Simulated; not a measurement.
# CdBa2, HSE06 with spin-orbit coupling: a self-consistent calculation at fixed positions

Program: an electronic-structure code (development build), plane waves with its own PAW datasets. The cell is strained, with displaced atoms. It was generated, and needn't be a real material.

## Input

Lengths are in Å, energies in eV and positions fractional. Keys for the starting density, mixing and convergence are left out.

```yaml
crystal:
  lattice:
    - [0.020576, 4.231075, -0.013918]
    - [4.214133, 0.020576, 0.006444]
    - [2.105891, 2.150587, -7.586873]
  atoms:
    - { symbol: Cd, position: [0.972443, 0.009557, 0.013523] }
    - { symbol: Ba, position: [0.327063, 0.351483, 0.293273] }
    - { symbol: Ba, position: [0.543728, 0.592465, 0.786269] }
kpoints:
  mp_grid: { grid: [3, 3, 1], shift: [0, 0, 0] }
magnetization:
  noncollinear: true
  spin_orbit: true
scf:
  occupations: { method: fermi_dirac }
hamiltonian:
  pseudopotentials: { kind: paw_fr }
  xc: hse06
basis:
  ecutwfc: 420
```

## Result

The hybrid ran on the mesh above. Its free energy and density were then corrected to a 5×5×3 mesh, by adding the change that a PBE run showed between the two meshes.

- Free energy: -20163.2168 eV per cell, -6721.0723 eV per atom (its zero depends on the PAW datasets)
- Valence electrons: 40
- k-points at the start of the run: 5
- Spin: spinor wavefunctions, with every site's spin moment under 0.01 μB

Electrons near each atom are the smooth valence density's integral over a sphere (radii in Å: Cd 1.40, Ba 1.40). The spheres may overlap, only waves up to 11 Å⁻¹ are summed, and the values aren't ionic charges.

| Atom | Electrons |
|---|---|
| Cd 1 | 18.76 |
| Ba 2 | 7.33 |
| Ba 3 | 7.36 |

Long-wave Fourier components of the smooth valence density, as its integral over the cell times exp(-iG·r), in electrons:

| h k l | d, Å | Re | Im |
|---|---|---|---|
| 0 0 1 | 7.583 | 18.3 | -1.48 |
| 1 0 1 | 4.082 | 9.55 | 0.40 |
| 1 0 0 | 4.068 | 8.27 | -0.45 |
| 0 1 0 | 4.063 | 8.45 | -2.28 |
| 0 1 1 | 4.057 | 8.80 | -1.79 |
| 0 0 2 | 3.792 | 6.78 | 1.96 |
| 1 0 2 | 3.255 | 20.3 | -0.55 |
| 0 1 -1 | 3.242 | 19.0 | 2.56 |
| 1 0 -1 | 3.234 | 17.5 | 6.60 |
| 0 1 2 | 3.232 | 19.2 | -5.06 |
| 1 1 1 | 3.000 | 19.8 | 2.57 |
| 1 -1 0 | 2.971 | 19.5 | 4.61 |
| 1 1 2 | 2.792 | 11.5 | -0.81 |
| 1 1 0 | 2.788 | 13.2 | 1.79 |

This state isn't known to be the ground state.
